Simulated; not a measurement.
# Mn2Bi2, r2SCAN: a self-consistent calculation at fixed positions

Program: an electronic-structure code (development build), plane waves with its own PAW datasets. The cell is strained, with displaced atoms. It was generated, and needn't be a real material.

## Input

Lengths are in Å, energies in eV and positions fractional. Keys for the starting density, mixing and convergence are left out.

```yaml
crystal:
  lattice:
    - [4.480385, -0.008536, -0.072243]
    - [-2.247585, 3.851779, 0.082626]
    - [-0.102821, 0.076427, 6.265054]
  atoms:
    - { symbol: Mn, position: [0.92786, 0.954037, 0.977013] }
    - { symbol: Mn, position: [0.05843, 0.949191, 0.469969] }
    - { symbol: Bi, position: [0.370064, 0.702741, 0.284034] }
    - { symbol: Bi, position: [0.672922, 0.340026, 0.727923] }
kpoints:
  mp_grid: { grid: [5, 5, 3], shift: [0.0, 0.0, 0.0] }
magnetization:
  spin_polarized: false
scf:
  occupations: { method: tetrahedron }
  lower_state_search: "off"
hamiltonian:
  pseudopotentials: { kind: paw }
  xc: r2scan
basis:
  ecutwfc: 500
```

## Result

- Free energy: -32623.5936 eV per cell, -8155.8984 eV per atom (its zero depends on the PAW datasets)
- Valence electrons: 60
- k-points at the start of the run: 38
- Spin: not polarised

Electrons near each atom are the smooth valence density's integral over a sphere (radii in Å: Mn 1.40, Bi 1.40). The spheres may overlap, only waves up to 11 Å⁻¹ are summed, and the values aren't ionic charges.

| Atom | Electrons |
|---|---|
| Mn 1 | 13.94 |
| Mn 2 | 14.24 |
| Bi 3 | 12.86 |
| Bi 4 | 12.82 |

Long-wave Fourier components of the smooth valence density, as the integral over the cell of the density times exp(-iG·r), in electrons:

| h k l | d, Å | Re | Im |
|---|---|---|---|
| 0 0 1 | 6.261 | -4.36 | -0.42 |
| 1 -1 0 | 3.876 | 10.9 | -5.61 |
| 1 0 0 | 3.865 | 10.2 | 2.50 |
| 0 1 0 | 3.847 | 14.3 | 8.23 |
| 1 -1 -1 | 3.357 | -9.49 | 8.36 |
| 0 1 1 | 3.313 | 16.9 | -3.66 |
| 1 0 -1 | 3.312 | 16.7 | 7.73 |
| 1 0 1 | 3.266 | -13.6 | 10.2 |
| 0 1 -1 | 3.243 | -13.9 | 1.47 |
| 1 -1 1 | 3.238 | 16.7 | 7.96 |
| 0 0 2 | 3.131 | 4.55 | 8.16 |
| 1 -1 -2 | 2.485 | 22.9 | -8.35 |
| 0 1 2 | 2.457 | 15.3 | 10.6 |
| 1 0 -2 | 2.452 | 18.6 | -4.90 |

This state isn't known to be the ground state. Spin polarisation was switched off, and a magnetic state may lie much lower.
